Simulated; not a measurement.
# ScRb2Cl6Na, r2SCAN: a self-consistent calculation at fixed positions

Program: an electronic-structure code (development build), plane waves with its own PAW datasets. The cell is a known structure type with other elements put in, then strained and with its atoms displaced. It was generated, and needn't be a real material.

## Input

Lengths are in Å, energies in eV and positions fractional. Keys for the starting density, mixing and convergence are left out.

```yaml
crystal:
  lattice:
    - [0.25853, 5.14886, 5.306397]
    - [5.394928, 0.115034, 5.449893]
    - [5.27673, 5.174158, 0.233233]
  atoms:
    - { symbol: Sc, position: [0.495092, 0.503094, 0.50575] }
    - { symbol: Rb, position: [0.241418, 0.253661, 0.250977] }
    - { symbol: Rb, position: [0.751609, 0.74363, 0.75461] }
    - { symbol: Cl, position: [0.734241, 0.264606, 0.260271] }
    - { symbol: Cl, position: [0.266527, 0.740723, 0.268588] }
    - { symbol: Cl, position: [0.253531, 0.731247, 0.748417] }
    - { symbol: Cl, position: [0.744882, 0.262728, 0.731626] }
    - { symbol: Cl, position: [0.245672, 0.270479, 0.736758] }
    - { symbol: Cl, position: [0.738757, 0.731673, 0.274565] }
    - { symbol: Na, position: [0.996514, 0.989435, 0.007398] }
kpoints:
  mp_grid: { grid: [3, 3, 3], shift: [0.5, 0.5, 0.0] }
magnetization:
  spin_polarized: false
scf:
  occupations: { method: methfessel_paxton, width: 0.092 }
  lower_state_search: "off"
hamiltonian:
  pseudopotentials: { kind: paw }
  xc: r2scan
basis:
  ecutwfc: 500
```

## Result

- Free energy: -16709.7749 eV per cell, -1670.9775 eV per atom (its zero depends on the PAW datasets)
- Energy extrapolated to zero smearing: -16709.7749 eV per cell
- Valence electrons: 80
- k-points at the start of the run: 14
- Spin: not polarised

Electrons near each atom are the smooth valence density's integral over a sphere (radii in Å: Sc 1.40, Rb 1.40, Cl 1.28, Na 1.40). The spheres may overlap, only waves up to 11 Å⁻¹ are summed, and the values aren't ionic charges.

| Atom | Electrons |
|---|---|
| Sc 1 | 9.60 |
| Rb 2 | 7.43 |
| Rb 3 | 7.43 |
| Cl 4 | 6.26 |
| Cl 5 | 6.29 |
| Cl 6 | 6.28 |
| Cl 7 | 6.28 |
| Cl 8 | 6.25 |
| Cl 9 | 6.27 |
| Na 10 | 8.30 |

Long-wave Fourier components of the smooth valence density, as its integral over the cell times exp(-iG·r), in electrons:

| h k l | d, Å | Re | Im |
|---|---|---|---|
| 1 1 1 | 6.222 | -3.95 | 0.58 |
| 0 1 0 | 6.040 | -5.07 | 0.67 |
| 0 0 1 | 5.868 | -4.07 | 0.01 |
| 1 0 0 | 5.828 | -2.31 | -0.09 |
| 1 1 0 | 5.251 | 14.6 | -0.04 |
| 0 1 1 | 5.195 | 14.6 | -0.66 |
| 1 0 1 | 5.102 | 14.7 | 0.40 |
| 1 2 1 | 3.833 | 16.1 | -0.20 |
| 1 1 2 | 3.689 | 15.9 | -0.33 |
| 2 1 1 | 3.688 | 15.8 | 1.67 |
| 0 1 -1 | 3.631 | 15.9 | 1.38 |
| 1 -1 0 | 3.593 | 15.6 | 0.67 |
| 1 0 -1 | 3.568 | 15.5 | -0.26 |
| 2 2 1 | 3.242 | -0.25 | 1.07 |

This state isn't known to be the ground state.
